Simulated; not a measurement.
# GeBaAg2Se4, PBE: a self-consistent calculation at fixed positions

Program: an electronic-structure code (development build), plane waves with its own PAW datasets. The cell is strained, with displaced atoms. It was generated, and needn't be a real material.

## Input

Lengths are in Å, energies in eV and positions fractional. Keys for the starting density, mixing and convergence are left out.

```yaml
crystal:
  lattice:
    - [-3.525253, 3.630674, 4.125219]
    - [3.521576, -3.627296, 4.119102]
    - [3.529859, 3.631772, -4.122247]
  atoms:
    - { symbol: Ge, position: [0.485244, 0.490926, 0.990024] }
    - { symbol: Ba, position: [0.992054, 0.985431, 0.007686] }
    - { symbol: Ag, position: [0.713212, 0.227325, 0.507738] }
    - { symbol: Ag, position: [0.272417, 0.78668, 0.498616] }
    - { symbol: Se, position: [0.855512, 0.851298, 0.375308] }
    - { symbol: Se, position: [0.458868, 0.485008, 0.6222] }
    - { symbol: Se, position: [0.149338, 0.53783, 0.007234] }
    - { symbol: Se, position: [0.53589, 0.147821, 0.001134] }
kpoints:
  mp_grid: { grid: [4, 4, 4], shift: [0.0, 0.0, 0.0] }
magnetization:
  spin_polarized: false
scf:
  occupations: { method: tetrahedron }
  lower_state_search: "off"
hamiltonian:
  pseudopotentials: { kind: paw }
  xc: pbe
basis:
  ecutwfc: 420
```

## Result

- Free energy: -47307.5075 eV per cell, -5913.4384 eV per atom (its zero depends on the PAW datasets)
- Valence electrons: 126
- k-points at the start of the run: 36
- Spin: not polarised

Electrons near each atom are the smooth valence density's integral over a sphere (radii in Å: Ge 1.40, Ba 1.40, Ag 1.40, Se 1.40). The spheres may overlap, only waves up to 11 Å⁻¹ are summed, and the values aren't ionic charges.

| Atom | Electrons |
|---|---|
| Ge 1 | 13.20 |
| Ba 2 | 7.34 |
| Ag 3 | 17.95 |
| Ag 4 | 18.05 |
| Se 5 | 15.07 |
| Se 6 | 15.11 |
| Se 7 | 15.12 |
| Se 8 | 15.08 |

Long-wave Fourier components of the smooth valence density, as the integral over the cell of the density times exp(-iG·r), in electrons:

| h k l | d, Å | Re | Im |
|---|---|---|---|
| 1 0 0 | 5.452 | -21.7 | -1.74 |
| 0 1 -1 | 5.447 | -22.5 | 1.24 |
| 1 0 -1 | 5.361 | -9.89 | 3.13 |
| 0 1 0 | 5.356 | -10.1 | 1.69 |
| 0 0 1 | 5.062 | -6.31 | 0.19 |
| 1 -1 0 | 5.056 | -7.73 | -0.88 |
| 1 1 -1 | 4.122 | -34.1 | 1.93 |
| 1 -1 1 | 3.631 | 6.30 | 1.59 |
| 1 -1 -1 | 3.526 | 8.64 | 1.36 |
| 2 0 -1 | 3.197 | 36.0 | -32.0 |
| 1 1 -2 | 3.197 | 34.9 | 36.3 |
| 1 1 0 | 3.196 | 36.8 | 37.7 |
| 0 2 -1 | 3.193 | 33.1 | -35.2 |
| 1 0 1 | 3.008 | 4.19 | -24.2 |

This state isn't known to be the ground state.
